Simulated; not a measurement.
# Ge2Ni2PrRh2Al4Li2, PBE: a self-consistent calculation at fixed positions

Program: an electronic-structure code (development build), plane waves with its own PAW datasets. The cell is a stack of two films. It was generated, and needn't be a real material.

## Input

Lengths are in Å, energies in eV and positions fractional. Keys for the starting density, mixing and convergence are left out.

```yaml
crystal:
  lattice:
    - [4.391676, 0.040452, -0.009138]
    - [-0.040452, -4.239181, 0.000933]
    - [-0.025894, -0.002644, 12.118483]
  atoms:
    - { symbol: Ge, position: [0.73914, 0.949697, 0.265455] }
    - { symbol: Ge, position: [0.718205, 0.96183, 0.057645] }
    - { symbol: Ni, position: [0.167954, 0.00523, 0.364054] }
    - { symbol: Ni, position: [0.701812, 0.446807, 0.355957] }
    - { symbol: Pr, position: [0.192595, 0.43468, 0.145593] }
    - { symbol: Rh, position: [0.035424, 0.626939, 0.645731] }
    - { symbol: Rh, position: [0.563116, 0.166398, 0.906712] }
    - { symbol: Al, position: [0.046432, 0.130358, 0.526564] }
    - { symbol: Al, position: [0.564753, 0.6613, 0.776421] }
    - { symbol: Al, position: [0.523405, 0.660816, 0.514223] }
    - { symbol: Al, position: [0.029606, 0.181475, 0.780618] }
    - { symbol: Li, position: [0.52178, 0.126775, 0.638252] }
    - { symbol: Li, position: [0.016998, 0.619036, 0.900688] }
kpoints:
  mp_grid: { grid: [4, 4, 2], shift: [0.5, 0.0, 0.5] }
magnetization:
  spin_polarized: false
scf:
  occupations: { method: methfessel_paxton, width: 0.082 }
  lower_state_search: "off"
hamiltonian:
  pseudopotentials: { kind: paw }
  xc: pbe
basis:
  ecutwfc: 420
```

## Result

- Free energy: -42572.0692 eV per cell, -3274.7746 eV per atom (its zero depends on the PAW datasets)
- Energy extrapolated to zero smearing: -42572.0701 eV per cell
- Valence electrons: 129
- k-points at the start of the run: 16
- Spin: not polarised

Electrons near each atom are the smooth valence density's integral over a sphere (radii in Å: Ge 1.40, Ni 1.38, Pr 1.40, Rh 1.40, Al 1.40, Li 1.40). The spheres may overlap, only waves up to 11 Å⁻¹ are summed, and the values aren't ionic charges.

| Atom | Electrons |
|---|---|
| Ge 1 | 13.19 |
| Ge 2 | 13.33 |
| Ni 3 | 17.67 |
| Ni 4 | 17.60 |
| Pr 5 | 10.34 |
| Rh 6 | 16.39 |
| Rh 7 | 16.47 |
| Al 8 | 2.40 |
| Al 9 | 2.12 |
| Al 10 | 2.10 |
| Al 11 | 2.18 |
| Li 12 | 3.07 |
| Li 13 | 2.94 |

Long-wave Fourier components of the smooth valence density, as its integral over the cell times exp(-iG·r), in electrons:

| h k l | d, Å | Re | Im |
|---|---|---|---|
| 0 0 1 | 12.118 | -3.91 | -23.1 |
| 0 0 2 | 6.059 | -9.31 | 16.6 |
| 1 0 0 | 4.391 | 3.77 | 18.7 |
| 0 1 0 | 4.239 | 12.6 | -4.69 |
| 1 0 -1 | 4.134 | -27.0 | 9.93 |
| 1 0 1 | 4.123 | -7.40 | 10.8 |
| 0 0 3 | 4.040 | 35.4 | 2.97 |
| 0 1 1 | 4.001 | 9.13 | -21.7 |
| 0 1 -1 | 4.000 | 15.3 | 2.96 |
| 1 0 -2 | 3.563 | 0.95 | 15.7 |
| 1 0 2 | 3.549 | -16.9 | -16.5 |
| 0 1 2 | 3.474 | 23.4 | 7.98 |
| 0 1 -2 | 3.473 | -13.9 | -17.7 |
| 1 -1 0 | 3.079 | -9.42 | -13.9 |

This state isn't known to be the ground state.
